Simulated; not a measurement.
# Nb4B8Co4, RPBE +U: a self-consistent calculation at fixed positions

Program: an electronic-structure code (development build), plane waves with its own PAW datasets. The cell is strained, with displaced atoms. It was generated, and needn't be a real material.

## Input

Lengths are in Å, energies in eV and positions fractional. Keys for the starting density, mixing and convergence are left out.

```yaml
crystal:
  lattice:
    - [6.013031, -0.036589, 0.066751]
    - [-0.018889, 3.137374, -0.004056]
    - [0.090533, -0.010655, 8.319818]
  atoms:
    - { symbol: Nb, position: [0.14122, 0.250383, 0.129816] }
    - { symbol: Nb, position: [0.363672, 0.739436, 0.635282] }
    - { symbol: Nb, position: [0.633193, 0.248945, 0.375974] }
    - { symbol: Nb, position: [0.863746, 0.764173, 0.872425] }
    - { symbol: B, position: [0.172293, 0.257495, 0.811964] }
    - { symbol: B, position: [0.326583, 0.749072, 0.302038] }
    - { symbol: B, position: [0.675726, 0.254397, 0.687127] }
    - { symbol: B, position: [0.837521, 0.762049, 0.191531] }
    - { symbol: B, position: [0.232091, 0.250309, 0.40224] }
    - { symbol: B, position: [0.257975, 0.734807, 0.900338] }
    - { symbol: B, position: [0.731839, 0.252513, 0.091807] }
    - { symbol: B, position: [0.759037, 0.73808, 0.590247] }
    - { symbol: Co, position: [0.999462, 0.254364, 0.616134] }
    - { symbol: Co, position: [0.498693, 0.75448, 0.117741] }
    - { symbol: Co, position: [0.502114, 0.250288, 0.890807] }
    - { symbol: Co, position: [0.006111, 0.735726, 0.383849] }
kpoints:
  mp_grid: { grid: [3, 6, 2], shift: [0.5, 0.0, 0.0] }
magnetization:
  spin_polarized: false
scf:
  occupations: { method: methfessel_paxton, width: 0.0107 }
  lower_state_search: "off"
hamiltonian:
  pseudopotentials: { kind: paw }
  xc: rpbe
  hubbard:
    projectors: all-electron-ortho-atomic
    sites: [{ species: Co, l: d, u_eff: 3.85 }]
basis:
  ecutwfc: 420
```

## Result

- Free energy: -40012.6401 eV per cell, -2500.7900 eV per atom (its zero depends on the PAW datasets)
- Energy extrapolated to zero smearing: -40012.6400 eV per cell
- Valence electrons: 144
- k-points at the start of the run: 20
- Spin: not polarised

Electrons near each atom are the smooth valence density's integral over a sphere (radii in Å: Nb 1.40, B 1.15, Co 1.39). The spheres may overlap, only waves up to 11 Å⁻¹ are summed, and the values aren't ionic charges.

| Atom | Electrons |
|---|---|
| Nb 1 | 11.55 |
| Nb 2 | 11.51 |
| Nb 3 | 11.45 |
| Nb 4 | 11.50 |
| B 5 | 3.35 |
| B 6 | 3.42 |
| B 7 | 3.31 |
| B 8 | 3.24 |
| B 9 | 3.16 |
| B 10 | 3.24 |
| B 11 | 3.13 |
| B 12 | 3.18 |
| Co 13 | 17.64 |
| Co 14 | 17.72 |
| Co 15 | 17.61 |
| Co 16 | 17.73 |

Eigenvalues of the Hubbard occupation matrices (for one spin):

- Co 13 3d: 0.74 0.77 0.78 0.82 0.87
- Co 14 3d: 0.74 0.77 0.78 0.81 0.87
- Co 15 3d: 0.75 0.76 0.77 0.82 0.86
- Co 16 3d: 0.75 0.77 0.77 0.81 0.86

Long-wave Fourier components of the smooth valence density, as its integral over the cell times exp(-iG·r), in electrons:

| h k l | d, Å | Re | Im |
|---|---|---|---|
| 0 0 1 | 8.318 | 0.52 | -0.29 |
| 1 0 0 | 6.012 | -0.22 | -0.90 |
| 1 0 1 | 4.924 | -27.4 | 0.32 |
| 1 0 -1 | 4.822 | -25.6 | -0.56 |
| 0 0 2 | 4.159 | 2.42 | -0.13 |
| 1 0 2 | 3.456 | -14.0 | 1.89 |
| 1 0 -2 | 3.386 | 12.1 | 0.95 |
| 0 1 0 | 3.137 | -1.30 | -0.11 |
| 2 0 0 | 3.006 | 38.4 | -1.22 |
| 0 1 -1 | 2.938 | -14.0 | -0.05 |
| 0 1 1 | 2.933 | 18.0 | -0.01 |
| 2 0 1 | 2.847 | -15.1 | 0.45 |
| 2 0 -1 | 2.807 | 14.7 | 1.62 |
| 1 -1 0 | 2.795 | -1.76 | 0.71 |

This state isn't known to be the ground state.
